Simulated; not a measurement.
# GdB2Co3, PBE: a self-consistent calculation at fixed positions

Program: an electronic-structure code (development build), plane waves with its own PAW datasets. The cell matches entry 1511013 of the Crystallography Open Database, at 1.028 times its volume per atom.

## Input

Lengths are in Å, energies in eV and positions fractional. Keys for the starting density, mixing and convergence are left out.

```yaml
crystal:
  lattice:
    - [5.12116458, 0.0, 0.0]
    - [-2.56058229, 4.43505569, 0.0]
    - [0.0, 0.0, 3.06724855]
  atoms:
    - { symbol: Gd, position: [0.0, 0.0, 0.0] }
    - { symbol: B, position: [0.3333, 0.6667, 0.0] }
    - { symbol: B, position: [0.6666, 0.3333, 0.0] }
    - { symbol: Co, position: [0.5, 0.0, 0.5] }
    - { symbol: Co, position: [0.5, 0.5, 0.5] }
    - { symbol: Co, position: [0.0, 0.5, 0.5] }
kpoints:
  mp_grid: { grid: [4, 4, 6], shift: [0.0, 0.0, 0.0] }
magnetization:
  spin_polarized: true
scf:
  occupations: { method: fermi_dirac }
hamiltonian:
  pseudopotentials: { kind: paw }
  xc: pbe
basis:
  ecutwfc: 420
```

## Result

- Free energy: -25025.2763 eV per cell, -4170.8794 eV per atom (its zero depends on the PAW datasets)
- Energy extrapolated to zero smearing: -25025.2184 eV per cell
- Valence electrons: 75
- k-points at the start of the run: 28
- Spin: collinear
- Total spin moment of the cell: about 6.9 μB

Electrons near each atom are the smooth valence density's integral over a sphere (radii in Å: Gd 1.40, B 1.15, Co 1.39). The spheres may overlap, only waves up to 11 Å⁻¹ are summed, and the values aren't ionic charges. The spin moments are the program's own, from other spheres that don't overlap.

| Atom | Electrons | Spin moment, μB |
|---|---|---|
| Gd 1 | 15.82 | 6.95 |
| B 2 | 2.84 | -0.01 |
| B 3 | 2.84 | -0.01 |
| Co 4 | 17.14 | -0.07 |
| Co 5 | 17.14 | -0.07 |
| Co 6 | 17.14 | -0.07 |

Long-wave Fourier components of the smooth valence density, as its integral over the cell times exp(-iG·r), in electrons:

| h k l | d, Å | Re | Im |
|---|---|---|---|
| 1 0 0 | 4.435 | -3.19 | 0.00 |
| 1 -1 0 | 4.435 | -3.19 | 0.00 |
| 0 1 0 | 4.435 | -3.19 | 0.00 |
| 0 0 1 | 3.067 | -24.8 | 0.00 |
| 2 -1 0 | 2.561 | -0.68 | 0.00 |
| 1 1 0 | 2.561 | -0.68 | 0.00 |
| 1 -2 0 | 2.561 | -0.68 | 0.00 |
| 1 0 1 | 2.523 | 19.2 | 0.00 |
| 1 0 -1 | 2.523 | 19.2 | 0.00 |
| 1 -1 1 | 2.523 | 19.2 | 0.00 |
| 1 -1 -1 | 2.523 | 19.2 | 0.00 |
| 0 1 1 | 2.523 | 19.2 | 0.00 |
| 0 1 -1 | 2.523 | 19.2 | 0.00 |
| 2 0 0 | 2.217 | 37.9 | 0.00 |

This state isn't known to be the ground state.
